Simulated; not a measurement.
# CsO10Ba2Nb3, r2SCAN: a self-consistent calculation at fixed positions

Program: an electronic-structure code (development build), plane waves with its own PAW datasets. The cell matches entry 1526807 of the Crystallography Open Database, at 1.027 times its volume per atom.

## Input

Lengths are in Å, energies in eV and positions fractional. Keys for the starting density, mixing and convergence are left out.

```yaml
crystal:
  lattice:
    - [4.012317, 0.0, 0.0]
    - [0.0, 4.012317, 0.0]
    - [0.0, 0.0, 15.719129]
  atoms:
    - { symbol: Cs, position: [0.5, 0.5, 0.5] }
    - { symbol: O, position: [0.0, 0.0, 0.402] }
    - { symbol: O, position: [0.0, 0.0, 0.598] }
    - { symbol: O, position: [0.0, 0.5, 0.268] }
    - { symbol: O, position: [0.5, 0.0, 0.268] }
    - { symbol: O, position: [0.0, 0.5, 0.732] }
    - { symbol: O, position: [0.5, 0.0, 0.732] }
    - { symbol: Ba, position: [0.5, 0.5, 0.1437] }
    - { symbol: Ba, position: [0.5, 0.5, 0.8563] }
    - { symbol: Nb, position: [0.0, 0.0, 0.2908] }
    - { symbol: Nb, position: [0.0, 0.0, 0.7092] }
    - { symbol: O, position: [0.0, 0.0, 0.122] }
    - { symbol: O, position: [0.0, 0.0, 0.878] }
    - { symbol: O, position: [0.0, 0.5, 0.0] }
    - { symbol: O, position: [0.5, 0.0, 0.0] }
    - { symbol: Nb, position: [0.0, 0.0, 0.0] }
kpoints:
  mp_grid: { grid: [5, 5, 2], shift: [0.5, 0.5, 0.0] }
magnetization:
  spin_polarized: false
scf:
  occupations: { method: methfessel_paxton, width: 0.07 }
  lower_state_search: "off"
hamiltonian:
  pseudopotentials: { kind: paw }
  xc: r2scan
basis:
  ecutwfc: 500
```

## Result

- Free energy: -37014.3091 eV per cell, -2313.3943 eV per atom (its zero depends on the PAW datasets)
- Energy extrapolated to zero smearing: -37014.3091 eV per cell
- Valence electrons: 128
- k-points at the start of the run: 12
- Spin: not polarised

Electrons near each atom are the smooth valence density's integral over a sphere (radii in Å: Cs 1.40, O 0.95, Ba 1.40, Nb 1.40). The spheres may overlap, only waves up to 11 Å⁻¹ are summed, and the values aren't ionic charges.

| Atom | Electrons |
|---|---|
| Cs 1 | 6.68 |
| O 2 | 5.76 |
| O 3 | 5.76 |
| O 4 | 5.76 |
| O 5 | 5.76 |
| O 6 | 5.76 |
| O 7 | 5.76 |
| Ba 8 | 7.39 |
| Ba 9 | 7.39 |
| Nb 10 | 12.03 |
| Nb 11 | 12.03 |
| O 12 | 5.75 |
| O 13 | 5.75 |
| O 14 | 5.80 |
| O 15 | 5.80 |
| Nb 16 | 12.14 |

Long-wave Fourier components of the smooth valence density, as its integral over the cell times exp(-iG·r), in electrons:

| h k l | d, Å | Re | Im |
|---|---|---|---|
| 0 0 1 | 15.719 | 17.5 | 0.00 |
| 0 0 2 | 7.860 | -11.6 | 0.00 |
| 0 0 3 | 5.240 | 19.7 | 0.00 |
| 0 1 0 | 4.012 | 31.2 | 0.00 |
| 1 0 0 | 4.012 | 31.2 | 0.00 |
| 0 0 4 | 3.930 | 22.9 | 0.00 |
| 0 1 1 | 3.888 | 1.38 | 0.00 |
| 0 1 -1 | 3.888 | 1.38 | 0.00 |
| 1 0 1 | 3.888 | 1.38 | 0.00 |
| 1 0 -1 | 3.888 | 1.38 | 0.00 |
| 0 1 2 | 3.574 | -3.89 | 0.00 |
| 0 1 -2 | 3.574 | -3.89 | 0.00 |
| 1 0 2 | 3.574 | -3.89 | 0.00 |
| 1 0 -2 | 3.574 | -3.89 | 0.00 |

This state isn't known to be the ground state.
